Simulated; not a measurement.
# ZnSe, r2SCAN: a self-consistent calculation at fixed positions

Program: an electronic-structure code (development build), plane waves with its own PAW datasets. The cell is a known structure type with other elements put in, then strained and with its atoms displaced. It was generated, and needn't be a real material.

## Input

Lengths are in Å, energies in eV and positions fractional. Keys for the starting density, mixing and convergence are left out.

```yaml
crystal:
  lattice:
    - [-0.003467, 2.800456, 2.794058]
    - [2.80932, -0.009928, 2.80052]
    - [2.805439, 2.803037, -0.006047]
  atoms:
    - { symbol: Zn, position: [0.997432, 0.004395, 0.998164] }
    - { symbol: Se, position: [0.252571, 0.258587, 0.243496] }
kpoints:
  mp_grid: { grid: [6, 6, 6], shift: [0.5, 0.0, 0.0] }
magnetization:
  spin_polarized: false
scf:
  occupations: { method: fermi_dirac, width: 0.0618 }
  lower_state_search: "off"
hamiltonian:
  pseudopotentials: { kind: paw }
  xc: r2scan
basis:
  ecutwfc: 500
```

## Result

- Free energy: -8805.4887 eV per cell, -4402.7444 eV per atom (its zero depends on the PAW datasets)
- Energy extrapolated to zero smearing: -8805.4887 eV per cell
- Valence electrons: 28
- k-points at the start of the run: 108
- Spin: not polarised

Electrons near each atom are the smooth valence density's integral over a sphere (radii in Å: Zn 1.40, Se 1.40). The spheres may overlap, only waves up to 11 Å⁻¹ are summed, and the values aren't ionic charges.

| Atom | Electrons |
|---|---|
| Zn 1 | 11.35 |
| Se 2 | 15.21 |

Long-wave Fourier components of the smooth valence density, as its integral over the cell times exp(-iG·r), in electrons:

| h k l | d, Å | Re | Im |
|---|---|---|---|
| 0 1 0 | 3.247 | 8.14 | -11.7 |
| 0 0 1 | 3.241 | 9.22 | -11.4 |
| 1 0 0 | 3.237 | 8.56 | -11.3 |
| 1 1 1 | 3.232 | 9.07 | 11.4 |
| 0 1 1 | 2.809 | -2.31 | 0.00 |
| 1 0 1 | 2.807 | -2.31 | -0.03 |
| 1 1 0 | 2.800 | -2.28 | 0.64 |
| 1 -1 0 | 1.988 | 14.1 | 0.57 |
| 0 1 -1 | 1.987 | 14.1 | -0.98 |
| 1 2 1 | 1.983 | 14.0 | -0.81 |
| 1 0 -1 | 1.983 | 14.1 | -0.41 |
| 1 1 2 | 1.983 | 14.1 | 0.16 |
| 2 1 1 | 1.978 | 14.0 | -0.24 |
| 1 -1 1 | 1.696 | 6.01 | -6.13 |

This state isn't known to be the ground state.
